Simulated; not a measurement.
# Os4Nd2, PBE: a self-consistent calculation at fixed positions

Program: an electronic-structure code (development build), plane waves with its own PAW datasets. The cell is a known structure type with other elements put in, then strained and with its atoms displaced. It was generated, and needn't be a real material.

## Input

Lengths are in Å, energies in eV and positions fractional. Keys for the starting density, mixing and convergence are left out.

```yaml
crystal:
  lattice:
    - [-0.000534, 3.985526, 3.985019]
    - [3.984964, -6.5e-05, 3.984551]
    - [3.985421, 3.985515, -0.000523]
  atoms:
    - { symbol: Os, position: [0.653541, 0.619042, 0.611993] }
    - { symbol: Os, position: [0.110947, 0.671615, 0.646785] }
    - { symbol: Os, position: [0.650721, 0.628461, 0.086115] }
    - { symbol: Os, position: [0.633919, 0.151041, 0.643799] }
    - { symbol: Nd, position: [0.006822, 0.937716, 0.005286] }
    - { symbol: Nd, position: [0.280025, 0.195262, 0.28198] }
kpoints:
  mp_grid: { grid: [4, 4, 4], shift: [0.0, 0.0, 0.0] }
magnetization:
  spin_polarized: false
scf:
  occupations: { method: fermi_dirac }
  lower_state_search: "off"
hamiltonian:
  pseudopotentials: { kind: paw }
  xc: pbe
basis:
  ecutwfc: 420
```

## Result

- Free energy: -60196.7720 eV per cell, -10032.7953 eV per atom (its zero depends on the PAW datasets)
- Energy extrapolated to zero smearing: -60196.2667 eV per cell
- Valence electrons: 92
- k-points at the start of the run: 36
- Spin: not polarised

Electrons near each atom are the smooth valence density's integral over a sphere (radii in Å: Os 1.40, Nd 1.40). The spheres may overlap, only waves up to 11 Å⁻¹ are summed, and the values aren't ionic charges.

| Atom | Electrons |
|---|---|
| Os 1 | 14.72 |
| Os 2 | 14.80 |
| Os 3 | 14.73 |
| Os 4 | 14.70 |
| Nd 5 | 11.65 |
| Nd 6 | 11.58 |

Long-wave Fourier components of the smooth valence density, as the integral over the cell of the density times exp(-iG·r), in electrons:

| h k l | d, Å | Re | Im |
|---|---|---|---|
| 1 0 0 | 4.602 | -5.12 | 11.6 |
| 0 0 1 | 4.602 | -6.19 | 11.4 |
| 0 1 0 | 4.602 | -3.92 | 12.8 |
| 1 1 1 | 4.601 | -11.6 | 1.11 |
| 1 0 1 | 3.986 | -2.85 | 2.87 |
| 0 1 1 | 3.986 | -3.24 | 2.23 |
| 1 1 0 | 3.985 | 0.69 | 1.44 |
| 1 0 -1 | 2.818 | 12.4 | -0.18 |
| 1 -1 0 | 2.818 | 10.8 | -12.7 |
| 1 1 2 | 2.818 | 9.98 | -10.2 |
| 0 1 -1 | 2.818 | 10.6 | 6.59 |
| 2 1 1 | 2.818 | 11.2 | 0.28 |
| 1 2 1 | 2.818 | 9.47 | 5.31 |
| 1 -1 -1 | 2.404 | 11.5 | 14.5 |

This state isn't known to be the ground state. Spin polarisation was switched off, and a magnetic state may lie much lower.
